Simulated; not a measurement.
# ScRh3Ga, a composed functional: a self-consistent calculation at fixed positions

Program: an electronic-structure code (development build), plane waves with its own PAW datasets. The cell is a known structure type with other elements put in, then strained and with its atoms displaced. It was generated, and needn't be a real material.

## Input

Lengths are in Å, energies in eV and positions fractional. Keys for the starting density, mixing and convergence are left out.

```yaml
crystal:
  lattice:
    - [4.485109, -0.023969, 0.028823]
    - [-0.023969, 4.448546, 0.018462]
    - [0.028823, 0.018462, 4.363334]
  atoms:
    - { symbol: Sc, position: [0.998008, 0.972419, 0.012076] }
    - { symbol: Rh, position: [0.989971, 0.505869, 0.517234], spin: 1.0 }
    - { symbol: Rh, position: [0.534181, 0.004689, 0.480726], spin: 1.0 }
    - { symbol: Rh, position: [0.49, 0.528112, 0.022656], spin: 1.0 }
    - { symbol: Ga, position: [0.490031, 0.500762, 0.50752] }
kpoints:
  mp_grid: { grid: [4, 4, 4], shift: [0, 0, 0] }
magnetization:
  spin_polarized: true
scf:
  occupations: { method: fermi_dirac }
hamiltonian:
  pseudopotentials: { kind: paw }
  xc: { preset: r2scan0, exx: 0.309 }
basis:
  ecutwfc: 500
```

## Result

- Free energy: -25169.4712 eV per cell, -5033.8942 eV per atom (its zero depends on the PAW datasets)
- Energy extrapolated to zero smearing: -25169.4703 eV per cell
- Valence electrons: 75
- k-points at the start of the run: 36
- Spin: collinear
- Total spin moment of the cell: about 0.9 μB

Electrons near each atom are the smooth valence density's integral over a sphere (radii in Å: Sc 1.40, Rh 1.40, Ga 1.40). The spheres may overlap, only waves up to 11 Å⁻¹ are summed, and the values aren't ionic charges. The spin moments are the program's own, from other spheres that don't overlap.

| Atom | Electrons | Spin moment, μB |
|---|---|---|
| Sc 1 | 9.11 | -0.17 |
| Rh 2 | 16.37 | 0.51 |
| Rh 3 | 16.37 | 0.53 |
| Rh 4 | 16.48 | 0.41 |
| Ga 5 | 13.79 | -0.03 |

Long-wave Fourier components of the smooth valence density, as its integral over the cell times exp(-iG·r), in electrons:

| h k l | d, Å | Re | Im |
|---|---|---|---|
| 1 0 0 | 4.485 | -16.1 | 2.37 |
| 0 1 0 | 4.448 | -16.3 | 3.98 |
| 0 0 1 | 4.363 | -16.3 | -2.23 |
| 1 -1 0 | 3.175 | 4.35 | 3.22 |
| 1 0 1 | 3.148 | 4.49 | 0.10 |
| 1 1 0 | 3.141 | 4.66 | 2.90 |
| 0 1 1 | 3.128 | 4.95 | 1.02 |
| 1 0 -1 | 3.107 | 4.18 | -6.23 |
| 0 1 -1 | 3.102 | 4.38 | 4.80 |
| 1 -1 1 | 2.571 | 24.5 | -1.20 |
| 1 1 1 | 2.568 | 24.3 | -3.75 |
| 1 -1 -1 | 2.563 | 23.3 | 1.18 |
| 1 1 -1 | 2.531 | 23.4 | -1.27 |
| 2 0 0 | 2.242 | 34.8 | -0.24 |

This state isn't known to be the ground state.
